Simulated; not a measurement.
# S4Br4Sb4, PBEsol: a self-consistent calculation at fixed positions

Program: an electronic-structure code (development build), plane waves with its own PAW datasets. The cell is strained, with displaced atoms. It was generated, and needn't be a real material.

## Input

Lengths are in Å, energies in eV and positions fractional. Keys for the starting density, mixing and convergence are left out.

```yaml
crystal:
  lattice:
    - [8.259907, 0.018357, -0.004648]
    - [0.021716, 9.819555, 0.019644]
    - [-0.002239, 0.007999, 3.985638]
  atoms:
    - { symbol: S, position: [0.827317, 0.081774, 0.269694] }
    - { symbol: S, position: [0.164548, 0.923583, 0.742986] }
    - { symbol: S, position: [0.3212, 0.423586, 0.259421] }
    - { symbol: S, position: [0.673514, 0.574502, 0.736176] }
    - { symbol: Br, position: [0.513051, 0.837277, 0.226142] }
    - { symbol: Br, position: [0.480456, 0.168374, 0.764579] }
    - { symbol: Br, position: [0.018684, 0.662967, 0.265159] }
    - { symbol: Br, position: [0.988076, 0.334859, 0.746552] }
    - { symbol: Sb, position: [0.120354, 0.142282, 0.261134] }
    - { symbol: Sb, position: [0.877612, 0.849871, 0.74004] }
    - { symbol: Sb, position: [0.620303, 0.352127, 0.229191] }
    - { symbol: Sb, position: [0.378125, 0.644051, 0.754724] }
kpoints:
  mp_grid: { grid: [2, 2, 5], shift: [0.5, 0.5, 0.0] }
magnetization:
  spin_polarized: false
scf:
  occupations: { method: gaussian, width: 0.0282 }
  lower_state_search: "off"
hamiltonian:
  pseudopotentials: { kind: paw }
  xc: pbesol
basis:
  ecutwfc: 420
```

## Result

- Free energy: -40121.5198 eV per cell, -3343.4600 eV per atom (its zero depends on the PAW datasets)
- Energy extrapolated to zero smearing: -40121.5198 eV per cell
- Valence electrons: 112
- k-points at the start of the run: 10
- Spin: not polarised

Electrons near each atom are the smooth valence density's integral over a sphere (radii in Å: S 1.32, Br 1.40, Sb 1.40). The spheres may overlap, only waves up to 11 Å⁻¹ are summed, and the values aren't ionic charges.

| Atom | Electrons |
|---|---|
| S 1 | 5.15 |
| S 2 | 5.17 |
| S 3 | 5.12 |
| S 4 | 5.14 |
| Br 5 | 5.98 |
| Br 6 | 5.99 |
| Br 7 | 5.98 |
| Br 8 | 5.99 |
| Sb 9 | 12.79 |
| Sb 10 | 12.78 |
| Sb 11 | 12.76 |
| Sb 12 | 12.77 |

Long-wave Fourier components of the smooth valence density, as its integral over the cell times exp(-iG·r), in electrons:

| h k l | d, Å | Re | Im |
|---|---|---|---|
| 0 1 0 | 9.819 | -0.26 | -0.17 |
| 1 0 0 | 8.260 | 0.42 | -0.43 |
| 1 1 0 | 6.335 | 19.2 | 0.45 |
| 1 -1 0 | 6.307 | 19.2 | -0.30 |
| 0 2 0 | 4.910 | -11.9 | -0.43 |
| 1 2 0 | 4.229 | -18.9 | -1.31 |
| 1 -2 0 | 4.212 | 19.2 | -0.62 |
| 2 0 0 | 4.130 | 10.4 | -0.34 |
| 0 0 1 | 3.986 | -0.34 | 0.17 |
| 2 1 0 | 3.813 | -24.0 | -0.51 |
| 2 -1 0 | 3.801 | 24.8 | -0.21 |
| 0 1 1 | 3.698 | -26.3 | -1.38 |
| 0 1 -1 | 3.688 | 24.0 | -0.10 |
| 1 0 -1 | 3.591 | -3.32 | 0.44 |

This state isn't known to be the ground state.
